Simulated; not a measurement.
# CsAlF4, a composed functional: a self-consistent calculation at fixed positions

Program: an electronic-structure code (development build), plane waves with its own PAW datasets. The cell is a known structure type with other elements put in, then strained and with its atoms displaced. It was generated, and needn't be a real material.

## Input

Lengths are in Å, energies in eV and positions fractional. Keys for the starting density, mixing and convergence are left out.

```yaml
crystal:
  lattice:
    - [3.770916, -0.100095, 0.001226]
    - [-0.100095, 3.813518, -0.010744]
    - [0.002112, -0.018519, 6.371182]
  atoms:
    - { symbol: Cs, position: [0.473042, 0.492843, 0.487714] }
    - { symbol: Al, position: [0.990585, 0.969084, 0.003451] }
    - { symbol: F, position: [0.50676, 0.021239, 0.009787] }
    - { symbol: F, position: [0.021394, 0.510705, 0.998832] }
    - { symbol: F, position: [0.019835, 0.975917, 0.276311] }
    - { symbol: F, position: [0.960415, 0.012628, 0.729379] }
kpoints:
  mp_grid: { grid: [5, 5, 3], shift: [0.5, 0.0, 0.5] }
magnetization:
  spin_polarized: false
scf:
  occupations: { method: fermi_dirac }
  lower_state_search: "off"
hamiltonian:
  pseudopotentials: { kind: paw }
  xc: { exchange: { b88: 0.83, pbe: 0.17 }, correlation: pbe }
basis:
  ecutwfc: 420
```

## Result

- Free energy: -9476.4057 eV per cell, -1579.4009 eV per atom (its zero depends on the PAW datasets)
- Energy extrapolated to zero smearing: -9476.4057 eV per cell
- Valence electrons: 40
- k-points at the start of the run: 38
- Spin: not polarised

Electrons near each atom are the smooth valence density's integral over a sphere (radii in Å: Cs 1.40, Al 1.40, F 0.96). The spheres may overlap, only waves up to 11 Å⁻¹ are summed, and the values aren't ionic charges.

| Atom | Electrons |
|---|---|
| Cs 1 | 6.72 |
| Al 2 | 4.36 |
| F 3 | 6.79 |
| F 4 | 6.80 |
| F 5 | 6.79 |
| F 6 | 6.77 |

Long-wave Fourier components of the smooth valence density, as its integral over the cell times exp(-iG·r), in electrons:

| h k l | d, Å | Re | Im |
|---|---|---|---|
| 0 0 1 | 6.371 | 6.50 | -0.88 |
| 0 1 0 | 3.809 | 8.50 | 0.02 |
| 1 0 0 | 3.767 | 8.43 | -0.49 |
| 0 1 -1 | 3.278 | 1.04 | -0.12 |
| 0 1 1 | 3.261 | 3.53 | -0.22 |
| 1 0 1 | 3.243 | 0.08 | 0.59 |
| 1 0 -1 | 3.242 | 4.37 | -0.52 |
| 0 0 2 | 3.186 | 4.16 | 0.27 |
| 1 -1 0 | 2.752 | 2.27 | 0.38 |
| 1 1 0 | 2.611 | 2.42 | 3.46 |
| 1 -1 1 | 2.531 | -16.0 | -0.32 |
| 1 -1 -1 | 2.522 | -10.1 | -0.45 |
| 0 1 -2 | 2.451 | -10.6 | -0.04 |
| 0 1 2 | 2.437 | -11.3 | -1.26 |

This state isn't known to be the ground state.
